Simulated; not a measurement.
# Si2Rh4Ce2, PBE: a self-consistent calculation at fixed positions

Program: an electronic-structure code (development build), plane waves with its own PAW datasets. The cell is strained, with displaced atoms. It was generated, and needn't be a real material.

## Input

Lengths are in Å, energies in eV and positions fractional. Keys for the starting density, mixing and convergence are left out.

```yaml
crystal:
  lattice:
    - [3.986122, 0.02371, 0.020745]
    - [1.941051, -8.793933, -0.003723]
    - [-0.02088, -0.006467, -4.084]
  atoms:
    - { symbol: Si, position: [0.272372, 0.385184, 0.729255] }
    - { symbol: Si, position: [0.686856, 0.634204, 0.23383] }
    - { symbol: Rh, position: [0.729184, 0.505879, 0.774147] }
    - { symbol: Rh, position: [0.333018, 0.489634, 0.296856] }
    - { symbol: Ce, position: [0.098514, 0.801284, 0.781341] }
    - { symbol: Ce, position: [0.950308, 0.195816, 0.315373] }
    - { symbol: Rh, position: [0.462049, 0.090439, 0.806428] }
    - { symbol: Rh, position: [0.575563, 0.90743, 0.222136] }
kpoints:
  mp_grid: { grid: [5, 2, 5], shift: [0.0, 0.5, 0.0] }
magnetization:
  spin_polarized: false
scf:
  occupations: { method: fermi_dirac }
  lower_state_search: "off"
hamiltonian:
  pseudopotentials: { kind: paw }
  xc: pbe
basis:
  ecutwfc: 420
```

## Result

- Free energy: -40039.2570 eV per cell, -5004.9071 eV per atom (its zero depends on the PAW datasets)
- Energy extrapolated to zero smearing: -40039.0566 eV per cell
- Valence electrons: 100
- k-points at the start of the run: 25
- Spin: not polarised

Electrons near each atom are the smooth valence density's integral over a sphere (radii in Å: Si 1.40, Rh 1.40, Ce 1.40). The spheres may overlap, only waves up to 11 Å⁻¹ are summed, and the values aren't ionic charges.

| Atom | Electrons |
|---|---|
| Si 1 | 4.56 |
| Si 2 | 4.31 |
| Rh 3 | 16.88 |
| Rh 4 | 16.95 |
| Ce 5 | 9.37 |
| Ce 6 | 9.37 |
| Rh 7 | 16.43 |
| Rh 8 | 16.52 |

Long-wave Fourier components of the smooth valence density, as its integral over the cell times exp(-iG·r), in electrons:

| h k l | d, Å | Re | Im |
|---|---|---|---|
| 0 1 0 | 8.805 | -3.14 | 0.09 |
| 0 2 0 | 4.403 | 26.4 | 0.71 |
| 0 0 1 | 4.084 | 3.56 | 0.25 |
| 1 0 0 | 3.897 | -21.4 | 2.50 |
| 1 1 0 | 3.878 | -10.7 | 0.05 |
| 0 1 1 | 3.709 | 10.0 | 2.08 |
| 0 1 -1 | 3.700 | 3.65 | 3.90 |
| 1 -1 0 | 3.316 | -4.27 | 0.64 |
| 1 2 0 | 3.280 | -22.9 | 3.16 |
| 0 2 1 | 2.999 | 15.0 | -0.36 |
| 0 2 -1 | 2.990 | -12.0 | -1.17 |
| 0 3 0 | 2.935 | -30.0 | -1.43 |
| 1 0 -1 | 2.835 | 1.74 | 0.24 |
| 1 1 -1 | 2.825 | -14.3 | -0.10 |

This state isn't known to be the ground state.
